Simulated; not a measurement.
# V4O6, PBE: a self-consistent calculation at fixed positions

Program: an electronic-structure code (development build), plane waves with its own PAW datasets. The cell is strained, with displaced atoms. It was generated, and needn't be a real material.

## Input

Lengths are in Å, energies in eV and positions fractional. Keys for the starting density, mixing and convergence are left out.

```yaml
crystal:
  lattice:
    - [5.53917454, -0.05239119, -0.12520119]
    - [3.22762022, 4.60507041, -0.01521341]
    - [3.16037328, 1.74443954, 4.1994103]
  atoms:
    - { symbol: V, position: [0.10226856, 0.09677023, 0.11086798] }
    - { symbol: V, position: [0.39334538, 0.4183253, 0.38518194] }
    - { symbol: V, position: [0.90097397, 0.91663523, 0.90229558] }
    - { symbol: V, position: [0.62236788, 0.58043049, 0.60211862] }
    - { symbol: O, position: [0.72276142, 0.78397692, 0.24469216] }
    - { symbol: O, position: [0.24406307, 0.69690662, 0.82123426] }
    - { symbol: O, position: [0.80651291, 0.26253043, 0.69029363] }
    - { symbol: O, position: [0.29694701, 0.2054454, 0.7438444] }
    - { symbol: O, position: [0.75054383, 0.30529778, 0.19308625] }
    - { symbol: O, position: [0.19692375, 0.74243139, 0.28495357] }
kpoints:
  mp_grid: { grid: [4, 4, 4], shift: [0.0, 0.0, 0.5] }
magnetization:
  spin_polarized: false
scf:
  occupations: { method: fermi_dirac }
  lower_state_search: "off"
hamiltonian:
  pseudopotentials: { kind: paw }
  xc: pbe
basis:
  ecutwfc: 420
```

## Result

- Free energy: -15039.0434 eV per cell, -1503.9043 eV per atom (its zero depends on the PAW datasets)
- Energy extrapolated to zero smearing: -15038.9402 eV per cell
- Valence electrons: 88
- k-points at the start of the run: 32
- Spin: not polarised

Electrons near each atom are the smooth valence density's integral over a sphere (radii in Å: V 1.40, O 0.95). The spheres may overlap, only waves up to 11 Å⁻¹ are summed, and the values aren't ionic charges.

| Atom | Electrons |
|---|---|
| V 1 | 16.18 |
| V 2 | 16.75 |
| V 3 | 16.80 |
| V 4 | 16.58 |
| O 5 | 6.34 |
| O 6 | 6.08 |
| O 7 | 6.67 |
| O 8 | 6.15 |
| O 9 | 6.18 |
| O 10 | 6.55 |

Long-wave Fourier components of the smooth valence density, as its integral over the cell times exp(-iG·r), in electrons:

| h k l | d, Å | Re | Im |
|---|---|---|---|
| 1 1 1 | 4.693 | 2.95 | 0.55 |
| 1 0 0 | 4.314 | 2.45 | 0.67 |
| 0 1 0 | 4.259 | -2.22 | -0.65 |
| 0 0 1 | 4.247 | 1.33 | -1.69 |
| 0 1 1 | 3.866 | 23.4 | 1.59 |
| 1 1 0 | 3.792 | 22.1 | -0.51 |
| 1 0 1 | 3.694 | 17.7 | -1.48 |
| 1 2 1 | 2.797 | -31.6 | 1.89 |
| 2 1 1 | 2.759 | -33.2 | 2.03 |
| 1 1 2 | 2.751 | -33.1 | 1.12 |
| 1 0 -1 | 2.626 | 21.6 | -1.15 |
| 1 -1 0 | 2.598 | 21.5 | -1.22 |
| 0 1 -1 | 2.546 | 20.2 | 0.40 |
| 1 2 2 | 2.419 | 0.52 | 3.12 |

This state isn't known to be the ground state.
